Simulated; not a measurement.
# Cr2O6Bi2, PBE: a self-consistent calculation at fixed positions

Program: an electronic-structure code (development build), plane waves with its own PAW datasets. The cell is a known structure type with other elements put in, at an estimated volume. It was generated, and needn't be a real material.

## Input

Lengths are in Å, energies in eV and positions fractional. Keys for the starting density, mixing and convergence are left out.

```yaml
crystal:
  lattice:
    - [3.89460914, 0.0, 0.0]
    - [0.0, 3.89460914, 0.0]
    - [0.0, 0.0, 7.78921828]
  atoms:
    - { symbol: Cr, position: [0.0, 0.0, 0.0], spin: 3.0 }
    - { symbol: Cr, position: [0.0, 0.0, 0.5], spin: -3.0 }
    - { symbol: O, position: [0.5, 0.0, 0.0] }
    - { symbol: O, position: [0.5, 0.0, 0.5] }
    - { symbol: O, position: [0.0, 0.5, 0.0] }
    - { symbol: O, position: [0.0, 0.5, 0.5] }
    - { symbol: O, position: [0.0, 0.0, 0.25] }
    - { symbol: O, position: [0.0, 0.0, 0.75] }
    - { symbol: Bi, position: [0.5, 0.5, 0.25] }
    - { symbol: Bi, position: [0.5, 0.5, 0.75] }
kpoints:
  mp_grid: { grid: [5, 5, 3], shift: [0.5, 0.5, 0.5] }
magnetization:
  spin_polarized: true
scf:
  occupations: { method: fermi_dirac, width: 0.0846 }
hamiltonian:
  pseudopotentials: { kind: paw }
  xc: pbe
basis:
  ecutwfc: 420
```

## Result

- Free energy: -34952.5164 eV per cell, -3495.2516 eV per atom (its zero depends on the PAW datasets)
- Energy extrapolated to zero smearing: -34952.4879 eV per cell
- Valence electrons: 94
- k-points at the start of the run: 12
- Spin: collinear
- Total spin moment of the cell: about 0.0 μB

Electrons near each atom are the smooth valence density's integral over a sphere (radii in Å: Cr 1.40, O 0.95, Bi 1.40). The spheres may overlap, only waves up to 11 Å⁻¹ are summed, and the values aren't ionic charges. The spin moments are the program's own, from other spheres that don't overlap.

| Atom | Electrons | Spin moment, μB |
|---|---|---|
| Cr 1 | 14.43 | 2.18 |
| Cr 2 | 14.43 | -2.18 |
| O 3 | 5.67 | 0.00 |
| O 4 | 5.67 | 0.00 |
| O 5 | 5.67 | 0.00 |
| O 6 | 5.67 | 0.00 |
| O 7 | 5.67 | 0.00 |
| O 8 | 5.67 | 0.00 |
| Bi 9 | 12.40 | 0.00 |
| Bi 10 | 12.40 | 0.00 |

Long-wave Fourier components of the smooth valence density, as the integral over the cell of the density times exp(-iG·r), in electrons:

| h k l | d, Å | Re | Im |
|---|---|---|---|
| 0 0 2 | 3.895 | 12.1 | 0.00 |
| 0 1 0 | 3.895 | 12.1 | 0.00 |
| 1 0 0 | 3.895 | 12.1 | 0.00 |
| 0 1 2 | 2.754 | 23.3 | 0.00 |
| 0 1 -2 | 2.754 | 23.3 | 0.00 |
| 1 0 2 | 2.754 | 23.3 | 0.00 |
| 1 0 -2 | 2.754 | 23.3 | 0.00 |
| 1 1 0 | 2.754 | 23.2 | 0.00 |
| 1 -1 0 | 2.754 | 23.2 | 0.00 |
| 1 1 2 | 2.249 | -16.9 | 0.00 |
| 1 1 -2 | 2.249 | -16.9 | 0.00 |
| 1 -1 2 | 2.249 | -16.9 | 0.00 |
| 1 -1 -2 | 2.249 | -16.9 | 0.00 |
| 0 0 4 | 1.947 | 38.7 | 0.00 |

This state isn't known to be the ground state.
